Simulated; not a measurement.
# LuS2Rb, PBE: a self-consistent calculation at fixed positions

Program: an electronic-structure code (development build), plane waves with its own PAW datasets. The cell matches entry 4030790 of the Crystallography Open Database, at 1.016 times its volume per atom.

## Input

Lengths are in Å, energies in eV and positions fractional. Keys for the starting density, mixing and convergence are left out.

```yaml
crystal:
  lattice:
    - [2.006007, 3.474498, 0.0]
    - [-2.006007, 3.474498, 0.0]
    - [0.0, -2.316332, 7.652752]
  atoms:
    - { symbol: Lu, position: [0.5, 0.5, 0.5] }
    - { symbol: S, position: [0.2303, 0.2303, 0.6909] }
    - { symbol: S, position: [0.7697, 0.7697, 0.3091] }
    - { symbol: Rb, position: [0.0, 0.0, 0.0] }
kpoints:
  mp_grid: { grid: [5, 5, 3], shift: [0.5, 0.5, 0.0] }
magnetization:
  spin_polarized: false
scf:
  occupations: { method: fermi_dirac }
  lower_state_search: "off"
hamiltonian:
  pseudopotentials: { kind: paw }
  xc: pbe
basis:
  ecutwfc: 420
```

## Result

- Free energy: -19811.1827 eV per cell, -4952.7957 eV per atom (its zero depends on the PAW datasets)
- Energy extrapolated to zero smearing: -19811.1827 eV per cell
- Valence electrons: 46
- k-points at the start of the run: 24
- Spin: not polarised

Electrons near each atom are the smooth valence density's integral over a sphere (radii in Å: Lu 1.40, S 1.32, Rb 1.40). The spheres may overlap, only waves up to 11 Å⁻¹ are summed, and the values aren't ionic charges.

| Atom | Electrons |
|---|---|
| Lu 1 | 22.78 |
| S 2 | 5.39 |
| S 3 | 5.39 |
| Rb 4 | 7.49 |

Long-wave Fourier components of the smooth valence density, as its integral over the cell times exp(-iG·r), in electrons:

| h k l | d, Å | Re | Im |
|---|---|---|---|
| 0 0 1 | 7.653 | -19.4 | 0.00 |
| 0 0 2 | 3.826 | 19.1 | 0.00 |
| 0 1 0 | 3.435 | -12.7 | 0.00 |
| 1 0 0 | 3.435 | -12.7 | 0.00 |
| 1 1 -1 | 3.435 | -12.7 | 0.00 |
| 0 1 -1 | 3.325 | 16.7 | 0.00 |
| 1 0 -1 | 3.325 | 16.7 | 0.00 |
| 1 1 0 | 3.325 | 16.7 | 0.00 |
| 0 1 1 | 2.972 | 25.9 | 0.00 |
| 1 0 1 | 2.972 | 25.9 | 0.00 |
| 1 1 -2 | 2.972 | 25.9 | 0.00 |
| 0 1 -2 | 2.771 | -9.95 | 0.00 |
| 1 0 -2 | 2.771 | -9.95 | 0.00 |
| 1 1 1 | 2.771 | -9.95 | 0.00 |

This state isn't known to be the ground state.
